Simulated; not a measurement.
# Y2Mn2O6, LDA: a self-consistent calculation at fixed positions

Program: an electronic-structure code (development build), plane waves with its own PAW datasets. The cell is a slab in vacuum. It was generated, and needn't be a real material.

## Input

Lengths are in Å, energies in eV and positions fractional. Keys for the starting density, mixing and convergence are left out.

```yaml
crystal:
  lattice:
    - [3.610175, 0.0, 0.0]
    - [-1.806294, 11.717765, 0.0]
    - [0.0, 0.0, 19.25702461]
  atoms:
    - { symbol: "Y", position: [0.941796, 0.007446, 0.44139737] }
    - { symbol: "Y", position: [0.70629, 0.540861, 0.52056343] }
    - { symbol: Mn, position: [0.07888, 0.290261, 0.50530126] }
    - { symbol: Mn, position: [0.32692, 0.801429, 0.53284233] }
    - { symbol: O, position: [0.589073, 0.310503, 0.55801043] }
    - { symbol: O, position: [0.818977, 0.777352, 0.4788903] }
    - { symbol: O, position: [0.998603, 0.136355, 0.53232877] }
    - { symbol: O, position: [0.261137, 0.649149, 0.55860263] }
    - { symbol: O, position: [0.162863, 0.43956, 0.48155416] }
    - { symbol: O, position: [0.407548, 0.950173, 0.5085921] }
kpoints:
  mp_grid: { grid: [5, 2, 1], shift: [0.0, 0.0, 0.0] }
magnetization:
  spin_polarized: false
scf:
  occupations: { method: fermi_dirac }
  lower_state_search: "off"
hamiltonian:
  pseudopotentials: { kind: paw }
  xc: lda
efield:
  axis: 3
  dipole_correction: true
  amplitude: 0.195
basis:
  ecutwfc: 420
```

## Result

- Free energy: -18502.0511 eV per cell, -1850.2051 eV per atom (its zero depends on the PAW datasets)
- Energy extrapolated to zero smearing: -18501.7674 eV per cell
- Valence electrons: 88
- k-points at the start of the run: 6
- Spin: not polarised

Electrons near each atom are the smooth valence density's integral over a sphere (radii in Å: Y 1.40, Mn 1.40, O 0.95). The spheres may overlap, only waves up to 11 Å⁻¹ are summed, and the values aren't ionic charges.

| Atom | Electrons |
|---|---|
| Y 1 | 8.77 |
| Y 2 | 8.78 |
| Mn 3 | 14.93 |
| Mn 4 | 14.98 |
| O 5 | 5.40 |
| O 6 | 5.45 |
| O 7 | 5.45 |
| O 8 | 5.63 |
| O 9 | 5.67 |
| O 10 | 5.61 |

Long-wave Fourier components of the smooth valence density, as its integral over the cell times exp(-iG·r), in electrons:

| h k l | d, Å | Re | Im |
|---|---|---|---|
| 0 0 1 | 19.257 | -84.7 | 5.45 |
| 0 1 0 | 11.718 | 0.67 | 1.96 |
| 0 1 1 | 10.010 | -1.47 | -6.13 |
| 0 1 -1 | 10.010 | 0.90 | 2.55 |
| 0 0 2 | 9.629 | 75.7 | -10.6 |
| 0 1 2 | 7.439 | 1.52 | 8.74 |
| 0 1 -2 | 7.439 | -2.84 | -6.22 |
| 0 0 3 | 6.419 | -62.8 | 14.8 |
| 0 2 0 | 5.859 | -9.79 | 11.4 |
| 0 1 3 | 5.630 | -1.12 | -9.16 |
| 0 1 -3 | 5.630 | 4.62 | 8.35 |
| 0 2 1 | 5.605 | 10.5 | -17.7 |
| 0 2 -1 | 5.605 | 9.05 | -5.16 |
| 0 2 2 | 5.005 | -11.0 | 22.9 |

This state isn't known to be the ground state.
